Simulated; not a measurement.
# Sn4Pd4Gd4, PBE: a self-consistent calculation at fixed positions

Program: an electronic-structure code (development build), plane waves with its own PAW datasets. The cell is strained, with displaced atoms. It was generated, and needn't be a real material.

## Input

Lengths are in Å, energies in eV and positions fractional. Keys for the starting density, mixing and convergence are left out.

```yaml
crystal:
  lattice:
    - [7.164877, -0.005355, -0.037155]
    - [-0.003402, 4.539956, 0.018417]
    - [-0.040591, 0.031674, 7.776339]
  atoms:
    - { symbol: Sn, position: [0.305244, 0.266633, 0.403528] }
    - { symbol: Sn, position: [0.199772, 0.742645, 0.91569] }
    - { symbol: Sn, position: [0.789579, 0.242789, 0.091619] }
    - { symbol: Sn, position: [0.692416, 0.752123, 0.578074] }
    - { symbol: Pd, position: [0.1756, 0.227447, 0.099973] }
    - { symbol: Pd, position: [0.298739, 0.754516, 0.57618] }
    - { symbol: Pd, position: [0.700074, 0.258633, 0.413723] }
    - { symbol: Pd, position: [0.801041, 0.738722, 0.906635] }
    - { symbol: Gd, position: [0.980459, 0.249187, 0.679998] }
    - { symbol: Gd, position: [0.505399, 0.754783, 0.19378] }
    - { symbol: Gd, position: [0.534182, 0.24205, 0.796625] }
    - { symbol: Gd, position: [0.000839, 0.752078, 0.302902] }
kpoints:
  mp_grid: { grid: [3, 4, 3], shift: [0.5, 0.0, 0.5] }
magnetization:
  spin_polarized: false
scf:
  occupations: { method: fermi_dirac }
  lower_state_search: "off"
hamiltonian:
  pseudopotentials: { kind: paw }
  xc: pbe
basis:
  ecutwfc: 420
```

## Result

- Free energy: -89298.5484 eV per cell, -7441.5457 eV per atom (its zero depends on the PAW datasets)
- Energy extrapolated to zero smearing: -89296.8854 eV per cell
- Valence electrons: 200
- k-points at the start of the run: 19
- Spin: not polarised

Electrons near each atom are the smooth valence density's integral over a sphere (radii in Å: Sn 1.40, Pd 1.40, Gd 1.40). The spheres may overlap, only waves up to 11 Å⁻¹ are summed, and the values aren't ionic charges.

| Atom | Electrons |
|---|---|
| Sn 1 | 12.54 |
| Sn 2 | 12.42 |
| Sn 3 | 12.56 |
| Sn 4 | 12.59 |
| Pd 5 | 17.46 |
| Pd 6 | 17.42 |
| Pd 7 | 17.55 |
| Pd 8 | 17.44 |
| Gd 9 | 15.90 |
| Gd 10 | 15.91 |
| Gd 11 | 15.92 |
| Gd 12 | 15.92 |

Long-wave Fourier components of the smooth valence density, as its integral over the cell times exp(-iG·r), in electrons:

| h k l | d, Å | Re | Im |
|---|---|---|---|
| 0 0 1 | 7.776 | -3.66 | -3.61 |
| 1 0 0 | 7.165 | 1.12 | 6.92 |
| 1 0 -1 | 5.296 | 15.8 | 2.40 |
| 1 0 1 | 5.242 | 4.22 | 0.03 |
| 0 1 0 | 4.540 | 1.03 | 0.21 |
| 0 1 1 | 3.934 | -0.25 | 0.75 |
| 0 1 -1 | 3.907 | 4.30 | 2.35 |
| 0 0 2 | 3.888 | 3.51 | -2.06 |
| 1 -1 0 | 3.837 | -5.17 | -0.19 |
| 1 1 0 | 3.832 | 5.53 | -3.06 |
| 2 0 0 | 3.582 | -23.3 | -7.22 |
| 1 -1 -1 | 3.458 | 9.89 | 3.87 |
| 1 1 1 | 3.439 | -13.4 | 1.01 |
| 1 1 -1 | 3.436 | -9.81 | -3.51 |

This state isn't known to be the ground state.
